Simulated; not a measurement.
# Y2Ga2, PBE: a self-consistent calculation at fixed positions

Program: an electronic-structure code (development build), plane waves with its own PAW datasets. The cell matches entry 2310244 of the Crystallography Open Database, at 0.994 times its volume per atom.

## Input

Lengths are in Å, energies in eV and positions fractional. Keys for the starting density, mixing and convergence are left out.

```yaml
crystal:
  lattice:
    - [4.293982, 0.0, 0.0]
    - [2.146991, -5.41988, 0.0]
    - [0.0, 0.0, -4.065409]
  atoms:
    - { symbol: "Y", position: [0.138, 0.724, 0.75] }
    - { symbol: "Y", position: [0.862, 0.276, 0.25] }
    - { symbol: Ga, position: [0.417, 0.166, 0.75] }
    - { symbol: Ga, position: [0.583, 0.834, 0.25] }
kpoints:
  mp_grid: { grid: [5, 4, 5], shift: [0.5, 0.0, 0.5] }
magnetization:
  spin_polarized: false
scf:
  occupations: { method: fermi_dirac }
  lower_state_search: "off"
hamiltonian:
  pseudopotentials: { kind: paw }
  xc: pbe
basis:
  ecutwfc: 420
```

## Result

- Free energy: -15266.0884 eV per cell, -3816.5221 eV per atom (its zero depends on the PAW datasets)
- Energy extrapolated to zero smearing: -15266.0341 eV per cell
- Valence electrons: 48
- k-points at the start of the run: 33
- Spin: not polarised

Electrons near each atom are the smooth valence density's integral over a sphere (radii in Å: Y 1.40, Ga 1.40). The spheres may overlap, only waves up to 11 Å⁻¹ are summed, and the values aren't ionic charges.

| Atom | Electrons |
|---|---|
| Y 1 | 8.84 |
| Y 2 | 8.84 |
| Ga 3 | 12.16 |
| Ga 4 | 12.16 |

Long-wave Fourier components of the smooth valence density, as its integral over the cell times exp(-iG·r), in electrons:

| h k l | d, Å | Re | Im |
|---|---|---|---|
| 0 1 0 | 5.420 | 8.85 | 0.00 |
| 1 0 0 | 3.992 | -9.14 | 0.00 |
| 1 1 0 | 3.992 | -9.14 | 0.00 |
| 0 1 1 | 3.252 | 5.30 | 0.00 |
| 0 1 -1 | 3.252 | -5.30 | 0.00 |
| 1 0 1 | 2.848 | 16.3 | 0.00 |
| 1 0 -1 | 2.848 | -16.3 | 0.00 |
| 1 1 1 | 2.848 | -16.3 | 0.00 |
| 1 1 -1 | 2.848 | 16.3 | 0.00 |
| 1 2 0 | 2.765 | -8.15 | 0.00 |
| 1 -1 0 | 2.765 | -8.15 | 0.00 |
| 0 2 0 | 2.710 | -17.3 | 0.00 |
| 1 2 1 | 2.286 | -18.9 | 0.00 |
| 1 2 -1 | 2.286 | 18.9 | 0.00 |

This state isn't known to be the ground state.
